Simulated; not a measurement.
# PbDyBi, a composed functional: a self-consistent calculation at fixed positions

Program: an electronic-structure code (development build), plane waves with its own PAW datasets. The cell is a known structure type with other elements put in, then strained and with its atoms displaced. It was generated, and needn't be a real material.

## Input

Lengths are in Å, energies in eV and positions fractional. Keys for the starting density, mixing and convergence are left out.

```yaml
crystal:
  lattice:
    - [-0.001867, 3.613118, 3.626454]
    - [3.642927, -0.00841, 3.632997]
    - [3.643177, 3.619911, -0.00866]
  atoms:
    - { symbol: Pb, position: [0.015944, 0.96332, 0.001754] }
    - { symbol: Dy, position: [0.511363, 0.484137, 0.475719] }
    - { symbol: Bi, position: [0.266048, 0.234873, 0.305326] }
kpoints:
  mp_grid: { grid: [4, 4, 4], shift: [0.0, 0.0, 0.5] }
magnetization:
  spin_polarized: false
scf:
  occupations: { method: methfessel_paxton, width: 0.0141 }
hamiltonian:
  pseudopotentials: { kind: paw }
  xc: { exchange: r2scan, correlation: pbe }
basis:
  ecutwfc: 500
```

## Result

- Free energy: -34940.1379 eV per cell, -11646.7126 eV per atom (its zero depends on the PAW datasets)
- Energy extrapolated to zero smearing: -34940.1378 eV per cell
- Valence electrons: 49
- k-points at the start of the run: 32
- Spin: not polarised

Electrons near each atom are the smooth valence density's integral over a sphere (radii in Å: Pb 1.40, Dy 1.40, Bi 1.40). The spheres may overlap, only waves up to 11 Å⁻¹ are summed, and the values aren't ionic charges.

| Atom | Electrons |
|---|---|
| Pb 1 | 12.08 |
| Dy 2 | 17.84 |
| Bi 3 | 13.11 |

Long-wave Fourier components of the smooth valence density, as its integral over the cell times exp(-iG·r), in electrons:

| h k l | d, Å | Re | Im |
|---|---|---|---|
| 0 0 1 | 4.201 | -8.80 | -12.4 |
| 0 1 0 | 4.201 | -4.51 | -9.79 |
| 1 0 0 | 4.190 | -6.41 | -10.4 |
| 1 1 1 | 4.188 | -1.52 | 8.29 |
| 0 1 1 | 3.644 | 13.2 | 7.94 |
| 1 1 0 | 3.634 | 13.5 | 1.62 |
| 1 0 1 | 3.621 | 14.4 | 4.34 |
| 1 0 -1 | 2.574 | 23.7 | -1.46 |
| 1 2 1 | 2.572 | 22.9 | 3.55 |
| 0 1 -1 | 2.570 | 23.3 | 3.73 |
| 1 -1 0 | 2.569 | 23.4 | -5.21 |
| 1 1 2 | 2.568 | 21.8 | 0.13 |
| 2 1 1 | 2.560 | 23.0 | -1.50 |
| 0 1 2 | 2.196 | -1.13 | 1.34 |

This state isn't known to be the ground state.
